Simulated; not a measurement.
# BeK4As2, r2SCAN: a self-consistent calculation at fixed positions

Program: an electronic-structure code (development build), plane waves with its own PAW datasets. The cell is strained, with displaced atoms. It was generated, and needn't be a real material.

## Input

Lengths are in Å, energies in eV and positions fractional. Keys for the starting density, mixing and convergence are left out.

```yaml
crystal:
  lattice:
    - [2.804917, 4.886642, -0.018872]
    - [-2.818457, 4.894459, -0.030061]
    - [0.021453, -3.303134, 8.600894]
  atoms:
    - { symbol: Be, position: [0.003139, 0.992554, 0.000294] }
    - { symbol: K, position: [0.353531, 0.374189, 0.113165] }
    - { symbol: K, position: [0.614535, 0.618547, 0.875835] }
    - { symbol: As, position: [0.079976, 0.128182, 0.246682] }
    - { symbol: As, position: [0.942519, 0.907932, 0.765396] }
    - { symbol: K, position: [0.209961, 0.176877, 0.618664] }
    - { symbol: K, position: [0.813872, 0.787443, 0.378103] }
kpoints:
  mp_grid: { grid: [4, 4, 2], shift: [0.0, 0.5, 0.0] }
magnetization:
  spin_polarized: false
scf:
  occupations: { method: fermi_dirac }
  lower_state_search: "off"
hamiltonian:
  pseudopotentials: { kind: paw }
  xc: r2scan
basis:
  ecutwfc: 500
```

## Result

- Free energy: -15996.1687 eV per cell, -2285.1670 eV per atom (its zero depends on the PAW datasets)
- Energy extrapolated to zero smearing: -15996.1686 eV per cell
- Valence electrons: 68
- k-points at the start of the run: 16
- Spin: not polarised

Electrons near each atom are the smooth valence density's integral over a sphere (radii in Å: Be 1.31, K 1.40, As 1.40). The spheres may overlap, only waves up to 11 Å⁻¹ are summed, and the values aren't ionic charges.

| Atom | Electrons |
|---|---|
| Be 1 | 2.06 |
| K 2 | 7.84 |
| K 3 | 7.84 |
| As 4 | 14.10 |
| As 5 | 14.16 |
| K 6 | 7.84 |
| K 7 | 7.84 |

Long-wave Fourier components of the smooth valence density, as its integral over the cell times exp(-iG·r), in electrons:

| h k l | d, Å | Re | Im |
|---|---|---|---|
| 0 0 1 | 8.584 | 3.54 | 0.20 |
| 1 1 -1 | 4.813 | 17.5 | -4.23 |
| 0 1 0 | 4.788 | 15.8 | -1.91 |
| 1 0 0 | 4.783 | 19.7 | -2.93 |
| 0 1 -1 | 4.577 | 5.76 | -2.46 |
| 1 0 -1 | 4.557 | 1.27 | 0.56 |
| 1 1 0 | 4.557 | 1.27 | -2.39 |
| 0 0 2 | 4.292 | -21.9 | 1.98 |
| 1 1 -2 | 3.913 | -11.9 | 0.28 |
| 1 0 1 | 3.881 | -14.7 | -1.05 |
| 0 1 1 | 3.874 | -20.3 | 2.03 |
| 0 1 -2 | 3.558 | 3.61 | 1.25 |
| 1 0 -2 | 3.541 | 0.47 | -0.94 |
| 1 1 1 | 3.529 | 0.65 | 6.03 |

This state isn't known to be the ground state.
